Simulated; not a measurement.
# Zr2Re4, HSE06: a self-consistent calculation at fixed positions

Program: an electronic-structure code (development build), plane waves with its own PAW datasets. The cell is a known structure type with other elements put in, at an estimated volume. It was generated, and needn't be a real material.

## Input

Lengths are in Å, energies in eV and positions fractional. Keys for the starting density, mixing and convergence are left out.

```yaml
crystal:
  lattice:
    - [0.0, 3.559165, 3.559165]
    - [3.559165, 0.0, 3.559165]
    - [3.559165, 3.559165, 0.0]
  atoms:
    - { symbol: Zr, position: [0.0, 0.0, 0.0] }
    - { symbol: Zr, position: [0.25, 0.25, 0.25] }
    - { symbol: Re, position: [0.625, 0.625, 0.625] }
    - { symbol: Re, position: [0.125, 0.625, 0.625] }
    - { symbol: Re, position: [0.625, 0.625, 0.125] }
    - { symbol: Re, position: [0.625, 0.125, 0.625] }
kpoints:
  mp_grid: { grid: [3, 3, 3], shift: [0, 0, 0] }
magnetization:
  spin_polarized: false
scf:
  occupations: { method: fermi_dirac }
hamiltonian:
  pseudopotentials: { kind: paw }
  xc: hse06
basis:
  ecutwfc: 420
```

## Result

The hybrid ran on the mesh above. Its free energy and density were then corrected to a 5×5×5 mesh, by adding the change that a PBE run showed between the two meshes.

- Free energy: -51849.3387 eV per cell, -8641.5565 eV per atom (its zero depends on the PAW datasets)
- Valence electrons: 84
- k-points at the start of the run: 4
- Spin: not polarised

Electrons near each atom are the smooth valence density's integral over a sphere (radii in Å: Zr 1.40, Re 1.40). The spheres may overlap, only waves up to 11 Å⁻¹ are summed, and the values aren't ionic charges.

| Atom | Electrons |
|---|---|
| Zr 1 | 10.32 |
| Zr 2 | 10.32 |
| Re 3 | 14.45 |
| Re 4 | 14.45 |
| Re 5 | 14.45 |
| Re 6 | 14.45 |

Long-wave Fourier components of the smooth valence density, as its integral over the cell times exp(-iG·r), in electrons:

| h k l | d, Å | Re | Im |
|---|---|---|---|
| 0 0 1 | 4.110 | -7.18 | 7.18 |
| 0 1 0 | 4.110 | -7.18 | 7.18 |
| 1 0 0 | 4.110 | -7.18 | 7.18 |
| 1 1 1 | 4.110 | -7.18 | -7.18 |
| 0 1 -1 | 2.517 | 9.30 | 0.00 |
| 1 0 -1 | 2.517 | 9.30 | 0.00 |
| 1 1 2 | 2.517 | 9.30 | 0.00 |
| 1 2 1 | 2.517 | 9.30 | 0.00 |
| 1 -1 0 | 2.517 | 9.30 | 0.00 |
| 2 1 1 | 2.517 | 9.30 | 0.00 |
| 1 2 2 | 2.146 | 10.8 | -10.8 |
| 2 1 2 | 2.146 | 10.8 | -10.8 |
| 0 1 2 | 2.146 | 10.8 | 10.8 |
| 0 2 1 | 2.146 | 10.8 | 10.8 |

This state isn't known to be the ground state.
